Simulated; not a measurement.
# Cr2Fe2O6, a composed functional: a self-consistent calculation at fixed positions

Program: an electronic-structure code (development build), plane waves with its own PAW datasets. The cell matches entry 2107479 of the Crystallography Open Database, at 1.036 times its volume per atom.

## Input

Lengths are in Å, energies in eV and positions fractional. Keys for the starting density, mixing and convergence are left out.

```yaml
crystal:
  lattice:
    - [2.56847759, 1.48290753, 4.70899026]
    - [-2.56847759, 1.48290753, 4.70899026]
    - [0.0, -2.96582518, 4.70899026]
  atoms:
    - { symbol: Cr, position: [0.35412, 0.35412, 0.35412] }
    - { symbol: Cr, position: [0.64588, 0.64588, 0.64588] }
    - { symbol: Fe, position: [0.14523, 0.14523, 0.14523] }
    - { symbol: Fe, position: [0.85477, 0.85477, 0.85477] }
    - { symbol: O, position: [0.55162, 0.93892, 0.26852] }
    - { symbol: O, position: [0.26852, 0.55162, 0.93892] }
    - { symbol: O, position: [0.93892, 0.26852, 0.55162] }
    - { symbol: O, position: [0.44838, 0.06108, 0.73148] }
    - { symbol: O, position: [0.73148, 0.44838, 0.06108] }
    - { symbol: O, position: [0.06108, 0.73148, 0.44838] }
kpoints:
  mp_grid: { grid: [4, 4, 4], shift: [0.0, 0.0, 0.0] }
magnetization:
  spin_polarized: false
scf:
  occupations: { method: gaussian, width: 0.0849 }
  lower_state_search: "off"
hamiltonian:
  pseudopotentials: { kind: paw }
  xc: { exchange: { slater: 0.57, b88: 0.43 }, correlation: lyp }
basis:
  ecutwfc: 420
```

## Result

- Free energy: -18879.0803 eV per cell, -1887.9080 eV per atom (its zero depends on the PAW datasets)
- Energy extrapolated to zero smearing: -18879.0463 eV per cell
- Valence electrons: 96
- k-points at the start of the run: 14
- Spin: not polarised

Electrons near each atom are the smooth valence density's integral over a sphere (radii in Å: Cr 1.40, Fe 1.40, O 0.95). The spheres may overlap, only waves up to 11 Å⁻¹ are summed, and the values aren't ionic charges.

| Atom | Electrons |
|---|---|
| Cr 1 | 13.96 |
| Cr 2 | 13.96 |
| Fe 3 | 15.60 |
| Fe 4 | 15.60 |
| O 5 | 5.59 |
| O 6 | 5.59 |
| O 7 | 5.59 |
| O 8 | 5.59 |
| O 9 | 5.59 |
| O 10 | 5.59 |

Long-wave Fourier components of the smooth valence density, as the integral over the cell of the density times exp(-iG·r), in electrons:

| h k l | d, Å | Re | Im |
|---|---|---|---|
| 1 1 1 | 4.709 | -2.00 | 0.00 |
| 0 1 0 | 4.243 | 1.28 | 0.00 |
| 1 0 0 | 4.243 | 1.28 | 0.00 |
| 0 0 1 | 4.243 | 1.28 | 0.00 |
| 0 1 1 | 3.764 | -14.8 | 0.00 |
| 1 1 0 | 3.764 | -14.8 | 0.00 |
| 1 0 1 | 3.764 | -14.8 | 0.00 |
| 1 2 1 | 2.766 | -31.6 | 0.00 |
| 1 1 2 | 2.766 | -31.6 | 0.00 |
| 2 1 1 | 2.766 | -31.6 | 0.00 |
| 1 -1 0 | 2.568 | 25.8 | 0.00 |
| 0 1 -1 | 2.568 | 25.8 | 0.00 |
| 1 0 -1 | 2.568 | 25.8 | 0.00 |
| 1 2 2 | 2.385 | -0.15 | 0.00 |

This state isn't known to be the ground state. Spin polarisation was switched off, and a magnetic state may lie much lower.
